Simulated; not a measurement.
# Re4, PBE with spin-orbit coupling: a self-consistent calculation at fixed positions

Program: an electronic-structure code (development build), plane waves with its own PAW datasets. The cell is strained, with displaced atoms. It was generated, and needn't be a real material.

## Input

Lengths are in Å, energies in eV and positions fractional. Keys for the starting density, mixing and convergence are left out.

```yaml
crystal:
  lattice:
    - [4.261768, 2.460008, -0.002267]
    - [-1.428863, 2.474339, 0.001727]
    - [1.413228, 2.468531, 4.59739]
  atoms:
    - { symbol: Re, position: [0.067184, 0.374328, 0.250173] }
    - { symbol: Re, position: [0.515958, 0.936111, 0.237899] }
    - { symbol: Re, position: [0.432769, 0.12218, 0.756274] }
    - { symbol: Re, position: [0.927521, 0.651923, 0.756282] }
kpoints:
  mp_grid: { grid: [4, 7, 4], shift: [0.5, 0.0, 0.0] }
magnetization:
  noncollinear: true
  spin_orbit: true
scf:
  occupations: { method: gaussian, width: 0.0191 }
hamiltonian:
  pseudopotentials: { kind: paw_fr }
  xc: pbe
basis:
  ecutwfc: 420
```

## Result

- Free energy: -43579.2016 eV per cell, -10894.8004 eV per atom (its zero depends on the PAW datasets)
- Energy extrapolated to zero smearing: -43579.2013 eV per cell
- Valence electrons: 60
- k-points at the start of the run: 56
- Spin: spinor wavefunctions, with every site's spin moment under 0.01 μB

Electrons near each atom are the smooth valence density's integral over a sphere (radii in Å: Re 1.40). The spheres may overlap, only waves up to 11 Å⁻¹ are summed, and the values aren't ionic charges.

| Atom | Electrons |
|---|---|
| Re 1 | 13.79 |
| Re 2 | 13.78 |
| Re 3 | 13.68 |
| Re 4 | 13.70 |

Long-wave Fourier components of the smooth valence density, as its integral over the cell times exp(-iG·r), in electrons:

| h k l | d, Å | Re | Im |
|---|---|---|---|
| 0 0 1 | 4.598 | 1.78 | 0.01 |
| 1 0 0 | 4.340 | -1.08 | -3.12 |
| 1 0 1 | 4.337 | -4.65 | 0.83 |
| 0 1 1 | 2.729 | -2.73 | -0.27 |
| 0 1 0 | 2.728 | 2.65 | -1.47 |
| 1 0 -1 | 2.603 | 1.87 | -0.41 |
| 1 0 2 | 2.601 | 0.68 | 3.05 |
| 1 -1 0 | 2.471 | -11.2 | -3.21 |
| 1 1 1 | 2.471 | -10.3 | 0.50 |
| 2 0 1 | 2.460 | -15.0 | -2.02 |
| 0 0 2 | 2.299 | -22.8 | 0.04 |
| 1 -1 -1 | 2.178 | -17.9 | -3.84 |
| 1 1 2 | 2.177 | 18.7 | -0.84 |
| 1 1 0 | 2.176 | -19.4 | 0.83 |

This state isn't known to be the ground state.
